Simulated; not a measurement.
# BiKO6Li6, a composed functional: a self-consistent calculation at fixed positions

Program: an electronic-structure code (development build), plane waves with its own PAW datasets. The cell matches entry 1559515 of the Crystallography Open Database, at 1.035 times its volume per atom.

## Input

Lengths are in Å, energies in eV and positions fractional. Keys for the starting density, mixing and convergence are left out.

```yaml
crystal:
  lattice:
    - [4.256733, 2.457626, 2.459487]
    - [-4.256733, 2.457626, 2.459487]
    - [0.0, -4.915252, 2.459487]
  atoms:
    - { symbol: Bi, position: [0.0, 0.0, 0.0] }
    - { symbol: K, position: [0.5, 0.5, 0.5] }
    - { symbol: O, position: [0.2781, 0.9103, 0.2781] }
    - { symbol: O, position: [0.2781, 0.2781, 0.9103] }
    - { symbol: O, position: [0.9103, 0.2781, 0.2781] }
    - { symbol: O, position: [0.7219, 0.0897, 0.7219] }
    - { symbol: O, position: [0.0897, 0.7219, 0.7219] }
    - { symbol: O, position: [0.7219, 0.7219, 0.0897] }
    - { symbol: Li, position: [0.6549, 0.3451, 0.0] }
    - { symbol: Li, position: [0.0, 0.6549, 0.3451] }
    - { symbol: Li, position: [0.3451, 0.0, 0.6549] }
    - { symbol: Li, position: [0.3451, 0.6549, 0.0] }
    - { symbol: Li, position: [0.0, 0.3451, 0.6549] }
    - { symbol: Li, position: [0.6549, 0.0, 0.3451] }
kpoints:
  mp_grid: { grid: [4, 4, 4], shift: [0.5, 0.5, 0.5] }
magnetization:
  spin_polarized: false
scf:
  occupations: { method: fermi_dirac, width: 0.0641 }
  lower_state_search: "off"
hamiltonian:
  pseudopotentials: { kind: paw }
  xc:
    exchange: { pbe: { weight: 1.0, kappa: 0.981, mu: 0.1853 } }
    correlation: { pbe: { weight: 1.0, beta: 0.0495 } }
basis:
  ecutwfc: 420
```

## Result

- Free energy: -18520.9133 eV per cell, -1322.9224 eV per atom (its zero depends on the PAW datasets)
- Energy extrapolated to zero smearing: -18520.9133 eV per cell
- Valence electrons: 78
- k-points at the start of the run: 10
- Spin: not polarised

Electrons near each atom are the smooth valence density's integral over a sphere (radii in Å: Bi 1.40, K 1.40, O 0.95, Li 1.40). The spheres may overlap, only waves up to 11 Å⁻¹ are summed, and the values aren't ionic charges.

| Atom | Electrons |
|---|---|
| Bi 1 | 13.05 |
| K 2 | 7.85 |
| O 3 | 5.67 |
| O 4 | 5.67 |
| O 5 | 5.67 |
| O 6 | 5.67 |
| O 7 | 5.67 |
| O 8 | 5.67 |
| Li 9 | 3.66 |
| Li 10 | 3.66 |
| Li 11 | 3.66 |
| Li 12 | 3.66 |
| Li 13 | 3.66 |
| Li 14 | 3.66 |

Long-wave Fourier components of the smooth valence density, as its integral over the cell times exp(-iG·r), in electrons:

| h k l | d, Å | Re | Im |
|---|---|---|---|
| 0 0 1 | 5.215 | 9.44 | 0.00 |
| 0 1 0 | 5.215 | 9.44 | 0.00 |
| 1 0 0 | 5.215 | 9.44 | 0.00 |
| 0 1 -1 | 4.257 | 6.32 | 0.00 |
| 1 0 -1 | 4.257 | 6.32 | 0.00 |
| 1 -1 0 | 4.257 | 6.32 | 0.00 |
| 0 1 1 | 3.299 | 11.6 | 0.00 |
| 1 0 1 | 3.299 | 11.6 | 0.00 |
| 1 1 0 | 3.299 | 11.6 | 0.00 |
| 1 1 -1 | 3.298 | 14.6 | 0.00 |
| 1 -1 1 | 3.298 | 14.6 | 0.00 |
| 1 -1 -1 | 3.298 | 14.6 | 0.00 |
| 0 0 2 | 2.608 | 0.06 | 0.00 |
| 0 2 0 | 2.608 | 0.06 | 0.00 |

This state isn't known to be the ground state.
